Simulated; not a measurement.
# Cs2Se4Ag6, r2SCAN: a self-consistent calculation at fixed positions

Program: an electronic-structure code (development build), plane waves with its own PAW datasets. The cell is a known structure type with other elements put in, then strained and with its atoms displaced. It was generated, and needn't be a real material.

## Input

Lengths are in Å, energies in eV and positions fractional. Keys for the starting density, mixing and convergence are left out.

```yaml
crystal:
  lattice:
    - [-0.00635, 4.373343, -0.076728]
    - [8.019815, -2.198546, 0.096187]
    - [3.418927, 0.141494, -8.259525]
  atoms:
    - { symbol: Cs, position: [0.097945, 0.248017, 0.981786] }
    - { symbol: Cs, position: [0.882759, 0.724944, 0.03523] }
    - { symbol: Se, position: [0.14698, 0.392816, 0.29769] }
    - { symbol: Se, position: [0.823834, 0.608437, 0.667442] }
    - { symbol: Ag, position: [0.553814, 0.162133, 0.365926] }
    - { symbol: Ag, position: [0.425995, 0.813741, 0.646055] }
    - { symbol: Ag, position: [0.673094, 0.364841, 0.623127] }
    - { symbol: Ag, position: [0.319433, 0.604471, 0.445663] }
    - { symbol: Ag, position: [0.066516, 0.109028, 0.60694] }
    - { symbol: Ag, position: [0.911192, 0.851674, 0.402194] }
    - { symbol: Se, position: [0.522326, 0.038924, 0.770982] }
    - { symbol: Se, position: [0.494959, 0.958759, 0.25145] }
kpoints:
  mp_grid: { grid: [4, 3, 2], shift: [0.0, 0.5, 0.0] }
magnetization:
  spin_polarized: false
scf:
  occupations: { method: fermi_dirac }
  lower_state_search: "off"
hamiltonian:
  pseudopotentials: { kind: paw }
  xc: r2scan
basis:
  ecutwfc: 500
```

## Result

- Free energy: -78912.0129 eV per cell, -6576.0011 eV per atom (its zero depends on the PAW datasets)
- Energy extrapolated to zero smearing: -78912.0124 eV per cell
- Valence electrons: 196
- k-points at the start of the run: 14
- Spin: not polarised

Electrons near each atom are the smooth valence density's integral over a sphere (radii in Å: Cs 1.40, Se 1.40, Ag 1.40). The spheres may overlap, only waves up to 11 Å⁻¹ are summed, and the values aren't ionic charges.

| Atom | Electrons |
|---|---|
| Cs 1 | 6.71 |
| Cs 2 | 6.70 |
| Se 3 | 15.07 |
| Se 4 | 15.53 |
| Ag 5 | 18.26 |
| Ag 6 | 18.16 |
| Ag 7 | 18.44 |
| Ag 8 | 18.12 |
| Ag 9 | 18.11 |
| Ag 10 | 18.29 |
| Se 11 | 15.29 |
| Se 12 | 15.43 |

Long-wave Fourier components of the smooth valence density, as the integral over the cell of the density times exp(-iG·r), in electrons:

| h k l | d, Å | Re | Im |
|---|---|---|---|
| 0 0 1 | 8.280 | -76.2 | 5.84 |
| 0 1 0 | 7.428 | 19.3 | 1.93 |
| 0 1 1 | 6.987 | -1.54 | -7.11 |
| 0 1 -1 | 4.718 | 5.44 | -4.34 |
| 0 1 2 | 4.385 | -14.5 | 17.3 |
| 1 -1 0 | 4.212 | -20.2 | 1.22 |
| 1 0 0 | 4.175 | -19.2 | 2.82 |
| 0 0 2 | 4.140 | -18.9 | -6.79 |
| 0 2 1 | 3.996 | 18.4 | 3.85 |
| 1 0 1 | 3.956 | -9.43 | -3.71 |
| 1 -1 -1 | 3.869 | -19.1 | 0.42 |
| 0 2 0 | 3.714 | 2.78 | -3.60 |
| 1 -1 1 | 3.648 | 20.1 | -0.20 |
| 1 0 -1 | 3.535 | 23.0 | 4.10 |

This state isn't known to be the ground state.
